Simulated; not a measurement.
# Tl8Au4Nd4Ga, a composed functional: a self-consistent calculation at fixed positions

Program: an electronic-structure code (development build), plane waves with its own PAW datasets. The cell is a crystal's, with a point defect. It was generated, and needn't be a real material.

## Input

Lengths are in Å, energies in eV and positions fractional. Keys for the starting density, mixing and convergence are left out.

```yaml
crystal:
  lattice:
    - [6.733723, 5.59388, 0.075025]
    - [2.3314, -5.700267, -0.070527]
    - [4.528486, -0.159265, -8.246362]
  atoms:
    - { symbol: Tl, position: [0.34906, 0.051469, 0.45141] }
    - { symbol: Tl, position: [0.850262, 0.559338, 0.447244] }
    - { symbol: Tl, position: [0.454898, 0.753369, 0.947522] }
    - { symbol: Tl, position: [0.953368, 0.255356, 0.954984] }
    - { symbol: Tl, position: [0.15479, 0.462214, 0.552655] }
    - { symbol: Tl, position: [0.649054, 0.941938, 0.547199] }
    - { symbol: Tl, position: [0.047838, 0.750079, 0.050398] }
    - { symbol: Tl, position: [0.547203, 0.253652, 0.055754] }
    - { symbol: Au, position: [0.266522, 0.709313, 0.758481] }
    - { symbol: Au, position: [0.767158, 0.209315, 0.751868] }
    - { symbol: Au, position: [0.23491, 0.792629, 0.250836] }
    - { symbol: Au, position: [0.725199, 0.289199, 0.266067] }
    - { symbol: Nd, position: [0.100562, 0.226641, 0.247285] }
    - { symbol: Nd, position: [0.597721, 0.724817, 0.247071] }
    - { symbol: Nd, position: [0.41296, 0.273814, 0.756865] }
    - { symbol: Nd, position: [0.921856, 0.779163, 0.741358] }
    - { symbol: Ga, position: [0.06075, 0.790309, 0.463111] }
kpoints:
  mp_grid: { grid: [3, 3, 3], shift: [0.0, 0.5, 0.0] }
magnetization:
  spin_polarized: false
scf:
  occupations: { method: fermi_dirac }
  lower_state_search: "off"
hamiltonian:
  pseudopotentials: { kind: paw }
  xc: { exchange: b88, correlation: lyp }
basis:
  ecutwfc: 420
```

## Result

- Free energy: -177666.2081 eV per cell, -10450.9534 eV per atom (its zero depends on the PAW datasets)
- Energy extrapolated to zero smearing: -177665.0648 eV per cell
- Valence electrons: 249
- k-points at the start of the run: 14
- Spin: not polarised

Electrons near each atom are the smooth valence density's integral over a sphere (radii in Å: Tl 1.40, Au 1.40, Nd 1.40, Ga 1.40). The spheres may overlap, only waves up to 11 Å⁻¹ are summed, and the values aren't ionic charges.

| Atom | Electrons |
|---|---|
| Tl 1 | 11.50 |
| Tl 2 | 11.81 |
| Tl 3 | 11.41 |
| Tl 4 | 11.39 |
| Tl 5 | 11.51 |
| Tl 6 | 11.40 |
| Tl 7 | 11.40 |
| Tl 8 | 11.39 |
| Au 9 | 17.95 |
| Au 10 | 17.91 |
| Au 11 | 18.36 |
| Au 12 | 17.94 |
| Nd 13 | 11.53 |
| Nd 14 | 11.48 |
| Nd 15 | 11.49 |
| Nd 16 | 11.67 |
| Ga 17 | 14.14 |

Long-wave Fourier components of the smooth valence density, as its integral over the cell times exp(-iG·r), in electrons:

| h k l | d, Å | Re | Im |
|---|---|---|---|
| 0 0 1 | 8.247 | -12.4 | -3.44 |
| 1 0 0 | 7.482 | 10.2 | -5.62 |
| 1 0 1 | 7.418 | -11.3 | 0.57 |
| 1 -1 0 | 5.671 | -58.9 | -13.8 |
| 0 1 1 | 5.567 | -1.50 | -12.2 |
| 0 1 0 | 5.500 | 2.92 | 12.7 |
| 1 -1 -1 | 4.729 | 21.0 | 13.8 |
| 1 -1 1 | 4.618 | -17.2 | 10.5 |
| 1 0 -1 | 4.614 | -10.0 | 2.84 |
| 1 0 2 | 4.569 | 10.6 | -0.63 |
| 1 1 1 | 4.242 | -3.89 | -9.28 |
| 2 0 1 | 4.175 | -10.0 | 8.04 |
| 0 0 2 | 4.123 | -25.8 | 8.06 |
| 0 1 2 | 4.052 | -0.25 | 10.6 |

This state isn't known to be the ground state.
